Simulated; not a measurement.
# Cu6Nb2S8, PBE: a self-consistent calculation at fixed positions

Program: an electronic-structure code (development build), plane waves with its own PAW datasets. The cell is strained, with displaced atoms. It was generated, and needn't be a real material.

## Input

Lengths are in Å, energies in eV and positions fractional. Keys for the starting density, mixing and convergence are left out.

```yaml
crystal:
  lattice:
    - [5.27762, 0.083864, -5.542931]
    - [0.127829, 5.363142, 0.043965]
    - [4.995184, 0.171794, 5.260495]
  atoms:
    - { symbol: Cu, position: [0.266734, 0.018688, 0.241922] }
    - { symbol: Cu, position: [0.751362, 0.012106, 0.745553] }
    - { symbol: Cu, position: [0.992427, 0.504595, 0.016176] }
    - { symbol: Cu, position: [0.490845, 0.489126, 0.478302] }
    - { symbol: Cu, position: [0.260395, 0.003951, 0.745521] }
    - { symbol: Cu, position: [0.75656, 0.990425, 0.24911] }
    - { symbol: Nb, position: [0.013706, 0.992714, 0.015808] }
    - { symbol: Nb, position: [0.500529, 0.97724, 0.507918] }
    - { symbol: S, position: [0.007194, 0.231304, 0.263808] }
    - { symbol: S, position: [0.488266, 0.236676, 0.744748] }
    - { symbol: S, position: [0.240974, 0.759598, 0.982897] }
    - { symbol: S, position: [0.733165, 0.749195, 0.483302] }
    - { symbol: S, position: [0.250663, 0.744053, 0.50233] }
    - { symbol: S, position: [0.753347, 0.755795, 0.007525] }
    - { symbol: S, position: [0.007202, 0.23365, 0.777485] }
    - { symbol: S, position: [0.507049, 0.231047, 0.2672] }
kpoints:
  mp_grid: { grid: [3, 4, 3], shift: [0.0, 0.0, 0.5] }
magnetization:
  spin_polarized: false
scf:
  occupations: { method: fermi_dirac }
  lower_state_search: "off"
hamiltonian:
  pseudopotentials: { kind: paw }
  xc: pbe
basis:
  ecutwfc: 420
```

## Result

- Free energy: -56078.6267 eV per cell, -3504.9142 eV per atom (its zero depends on the PAW datasets)
- Energy extrapolated to zero smearing: -56078.6265 eV per cell
- Valence electrons: 188
- k-points at the start of the run: 19
- Spin: not polarised

Electrons near each atom are the smooth valence density's integral over a sphere (radii in Å: Cu 1.40, Nb 1.40, S 1.32). The spheres may overlap, only waves up to 11 Å⁻¹ are summed, and the values aren't ionic charges.

| Atom | Electrons |
|---|---|
| Cu 1 | 19.09 |
| Cu 2 | 18.89 |
| Cu 3 | 18.95 |
| Cu 4 | 19.09 |
| Cu 5 | 19.23 |
| Cu 6 | 19.19 |
| Nb 7 | 12.35 |
| Nb 8 | 12.34 |
| S 9 | 5.58 |
| S 10 | 5.62 |
| S 11 | 5.74 |
| S 12 | 5.76 |
| S 13 | 5.52 |
| S 14 | 5.54 |
| S 15 | 5.73 |
| S 16 | 5.83 |

Long-wave Fourier components of the smooth valence density, as the integral over the cell of the density times exp(-iG·r), in electrons:

| h k l | d, Å | Re | Im |
|---|---|---|---|
| 1 0 0 | 7.642 | -2.38 | -1.66 |
| 0 0 1 | 7.239 | -0.26 | -5.02 |
| 1 0 -1 | 5.395 | 55.0 | 1.04 |
| 0 1 0 | 5.358 | 57.1 | -1.34 |
| 1 0 1 | 5.126 | 57.5 | -0.62 |
| 1 1 0 | 4.437 | -4.53 | 0.36 |
| 0 1 1 | 4.407 | 1.21 | 4.23 |
| 1 -1 0 | 4.339 | 0.71 | -1.31 |
| 0 1 -1 | 4.213 | -0.25 | -2.50 |
| 1 -1 -1 | 3.837 | -14.3 | 1.66 |
| 2 0 0 | 3.821 | -14.5 | 7.38 |
| 1 1 1 | 3.799 | -14.1 | 0.07 |
| 1 1 -1 | 3.767 | -15.4 | -5.04 |
| 0 0 2 | 3.620 | -15.7 | -1.60 |

This state isn't known to be the ground state.
